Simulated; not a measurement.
# Ni12Si4, r2SCAN: a self-consistent calculation at fixed positions

Program: an electronic-structure code (development build), plane waves with its own PAW datasets. The cell is a slab in vacuum. It was generated, and needn't be a real material.

## Input

Lengths are in Å, energies in eV and positions fractional. Keys for the starting density, mixing and convergence are left out.

```yaml
crystal:
  lattice:
    - [3.50924, 0.0, 0.0]
    - [-0.016365, 3.507458, 0.0]
    - [0.0, 0.0, 26.453326]
  atoms:
    - { symbol: Ni, position: [0.464424, 0.972245, 0.096454] }
    - { symbol: Ni, position: [0.463947, 0.997731, 0.230334] }
    - { symbol: Ni, position: [0.534142, 0.010941, 0.370968] }
    - { symbol: Ni, position: [0.513103, 0.998854, 0.4998] }
    - { symbol: Ni, position: [0.491945, 0.537602, 0.034959] }
    - { symbol: Ni, position: [0.494701, 0.460974, 0.171545] }
    - { symbol: Ni, position: [0.488919, 0.522482, 0.296946] }
    - { symbol: Ni, position: [0.435183, 0.488108, 0.428814] }
    - { symbol: Ni, position: [0.996822, 0.51762, 0.098132] }
    - { symbol: Ni, position: [0.946637, 0.516535, 0.230466] }
    - { symbol: Ni, position: [0.992105, 0.524474, 0.367054] }
    - { symbol: Ni, position: [0.030418, 0.522303, 0.503572] }
    - { symbol: Si, position: [0.041465, 0.024015, 0.033943] }
    - { symbol: Si, position: [0.997261, 0.979885, 0.162532] }
    - { symbol: Si, position: [0.980669, 0.988347, 0.300943] }
    - { symbol: Si, position: [0.980317, 0.003966, 0.430113] }
kpoints:
  mp_grid: { grid: [5, 5, 1], shift: [0.0, 0.0, 0.0] }
magnetization:
  spin_polarized: false
scf:
  occupations: { method: fermi_dirac, width: 0.026 }
  lower_state_search: "off"
hamiltonian:
  pseudopotentials: { kind: paw }
  xc: r2scan
basis:
  ecutwfc: 500
```

## Result

- Free energy: -72700.4621 eV per cell, -4543.7789 eV per atom (its zero depends on the PAW datasets)
- Energy extrapolated to zero smearing: -72700.4400 eV per cell
- Valence electrons: 232
- k-points at the start of the run: 13
- Spin: not polarised

Electrons near each atom are the smooth valence density's integral over a sphere (radii in Å: Ni 1.38, Si 1.40). The spheres may overlap, only waves up to 11 Å⁻¹ are summed, and the values aren't ionic charges.

| Atom | Electrons |
|---|---|
| Ni 1 | 18.27 |
| Ni 2 | 18.21 |
| Ni 3 | 18.28 |
| Ni 4 | 17.62 |
| Ni 5 | 17.90 |
| Ni 6 | 18.22 |
| Ni 7 | 18.07 |
| Ni 8 | 18.20 |
| Ni 9 | 18.20 |
| Ni 10 | 18.19 |
| Ni 11 | 18.28 |
| Ni 12 | 17.53 |
| Si 13 | 3.53 |
| Si 14 | 3.79 |
| Si 15 | 3.70 |
| Si 16 | 3.89 |

Long-wave Fourier components of the smooth valence density, as its integral over the cell times exp(-iG·r), in electrons:

| h k l | d, Å | Re | Im |
|---|---|---|---|
| 0 0 1 | 26.453 | -20.8 | -136 |
| 0 0 2 | 13.227 | 14.2 | -5.76 |
| 0 0 3 | 8.818 | -21.9 | -40.3 |
| 0 0 4 | 6.613 | 11.6 | -8.45 |
| 0 0 5 | 5.291 | -15.2 | -18.9 |
| 0 0 6 | 4.409 | -2.20 | -32.2 |
| 0 0 7 | 3.779 | -53.5 | 22.9 |
| 1 0 0 | 3.509 | -51.1 | -7.25 |
| 0 1 0 | 3.507 | -51.1 | 10.2 |
| 1 0 1 | 3.479 | -5.17 | 32.6 |
| 1 0 -1 | 3.479 | -2.79 | -31.4 |
| 0 1 1 | 3.477 | 1.02 | 34.5 |
| 0 1 -1 | 3.477 | -7.62 | -29.3 |
| 1 0 2 | 3.392 | -4.10 | -8.61 |

This state isn't known to be the ground state.
